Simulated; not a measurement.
# GeI4, a composed functional: a self-consistent calculation at fixed positions

Program: an electronic-structure code (development build), plane waves with its own PAW datasets. The cell is a known structure type with other elements put in, at an estimated volume. It was generated, and needn't be a real material.

## Input

Lengths are in Å, energies in eV and positions fractional. Keys for the starting density, mixing and convergence are left out.

```yaml
crystal:
  lattice:
    - [6.075525, 0.0, 0.0]
    - [0.0, 6.075525, 0.0]
    - [0.0, 0.0, 6.075525]
  atoms:
    - { symbol: Ge, position: [0.0, 0.0, 0.0] }
    - { symbol: I, position: [0.25, 0.25, 0.25] }
    - { symbol: I, position: [0.75, 0.75, 0.25] }
    - { symbol: I, position: [0.25, 0.75, 0.75] }
    - { symbol: I, position: [0.75, 0.25, 0.75] }
kpoints:
  mp_grid: { grid: [2, 2, 2], shift: [0, 0, 0] }
magnetization:
  spin_polarized: false
scf:
  occupations: { method: fermi_dirac, width: 0.0591 }
hamiltonian:
  pseudopotentials: { kind: paw }
  xc:
    exchange: pbe
    correlation: pbe
    exx: { coeff: 0.375, omega: 0.275 }
basis:
  ecutwfc: 420
```

## Result

The hybrid ran on the mesh above. Its free energy and density were then corrected to a 3×3×3 mesh, by adding the change that a PBE run showed between the two meshes.

- Free energy: -34376.8406 eV per cell, -6875.3681 eV per atom (its zero depends on the PAW datasets)
- Valence electrons: 82
- k-points at the start of the run: 4
- Spin: not polarised

Electrons near each atom are the smooth valence density's integral over a sphere (radii in Å: Ge 1.40, I 1.40). The spheres may overlap, only waves up to 11 Å⁻¹ are summed, and the values aren't ionic charges.

| Atom | Electrons |
|---|---|
| Ge 1 | 12.66 |
| I 2 | 15.06 |
| I 3 | 15.06 |
| I 4 | 15.06 |
| I 5 | 15.06 |

Long-wave Fourier components of the smooth valence density, as the integral over the cell of the density times exp(-iG·r), in electrons:

| h k l | d, Å | Re | Im |
|---|---|---|---|
| 0 0 1 | 6.075 | 12.4 | 0.00 |
| 0 1 0 | 6.075 | 12.4 | 0.00 |
| 1 0 0 | 6.075 | 12.4 | 0.00 |
| 0 1 1 | 4.296 | 10.9 | 0.00 |
| 0 1 -1 | 4.296 | 10.9 | 0.00 |
| 1 0 1 | 4.296 | 10.9 | 0.00 |
| 1 0 -1 | 4.296 | 10.9 | 0.00 |
| 1 1 0 | 4.296 | 10.9 | 0.00 |
| 1 -1 0 | 4.296 | 10.9 | 0.00 |
| 1 1 1 | 3.508 | 10.4 | 45.6 |
| 1 1 -1 | 3.508 | 10.4 | -45.6 |
| 1 -1 1 | 3.508 | 10.4 | -45.6 |
| 1 -1 -1 | 3.508 | 10.4 | 45.6 |
| 0 0 2 | 3.038 | -31.2 | 0.00 |

This state isn't known to be the ground state.
